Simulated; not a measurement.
# YTl3, r2SCAN: a self-consistent calculation at fixed positions

Program: an electronic-structure code (development build), plane waves with its own PAW datasets. The cell is a known structure type with other elements put in, at an estimated volume. It was generated, and needn't be a real material.

## Input

Lengths are in Å, energies in eV and positions fractional. Keys for the starting density, mixing and convergence are left out.

```yaml
crystal:
  lattice:
    - [4.735868, 0.0, 0.0]
    - [0.0, 4.735868, 0.0]
    - [0.0, 0.0, 4.735868]
  atoms:
    - { symbol: "Y", position: [0.0, 0.0, 0.0] }
    - { symbol: Tl, position: [0.0, 0.5, 0.5] }
    - { symbol: Tl, position: [0.5, 0.0, 0.5] }
    - { symbol: Tl, position: [0.5, 0.5, 0.0] }
kpoints:
  mp_grid: { grid: [4, 4, 4], shift: [0.0, 0.0, 0.0] }
magnetization:
  spin_polarized: false
scf:
  occupations: { method: fermi_dirac, width: 0.0352 }
  lower_state_search: "off"
hamiltonian:
  pseudopotentials: { kind: paw }
  xc: r2scan
basis:
  ecutwfc: 500
```

## Result

- Free energy: -38236.8339 eV per cell, -9559.2085 eV per atom (its zero depends on the PAW datasets)
- Energy extrapolated to zero smearing: -38236.8289 eV per cell
- Valence electrons: 50
- k-points at the start of the run: 10
- Spin: not polarised

Electrons near each atom are the smooth valence density's integral over a sphere (radii in Å: Y 1.40, Tl 1.40). The spheres may overlap, only waves up to 11 Å⁻¹ are summed, and the values aren't ionic charges.

| Atom | Electrons |
|---|---|
| Y 1 | 8.76 |
| Tl 2 | 11.35 |
| Tl 3 | 11.35 |
| Tl 4 | 11.35 |

Long-wave Fourier components of the smooth valence density, as its integral over the cell times exp(-iG·r), in electrons:

| h k l | d, Å | Re | Im |
|---|---|---|---|
| 0 0 1 | 4.736 | -2.13 | 0.00 |
| 0 1 0 | 4.736 | -2.13 | 0.00 |
| 1 0 0 | 4.736 | -2.13 | 0.00 |
| 0 1 1 | 3.349 | -2.00 | 0.00 |
| 0 1 -1 | 3.349 | -2.00 | 0.00 |
| 1 0 1 | 3.349 | -2.00 | 0.00 |
| 1 0 -1 | 3.349 | -2.00 | 0.00 |
| 1 1 0 | 3.349 | -2.00 | 0.00 |
| 1 -1 0 | 3.349 | -2.00 | 0.00 |
| 1 1 1 | 2.734 | 23.2 | 0.00 |
| 1 1 -1 | 2.734 | 23.2 | 0.00 |
| 1 -1 1 | 2.734 | 23.2 | 0.00 |
| 1 -1 -1 | 2.734 | 23.2 | 0.00 |
| 0 0 2 | 2.368 | 19.0 | 0.00 |

This state isn't known to be the ground state.
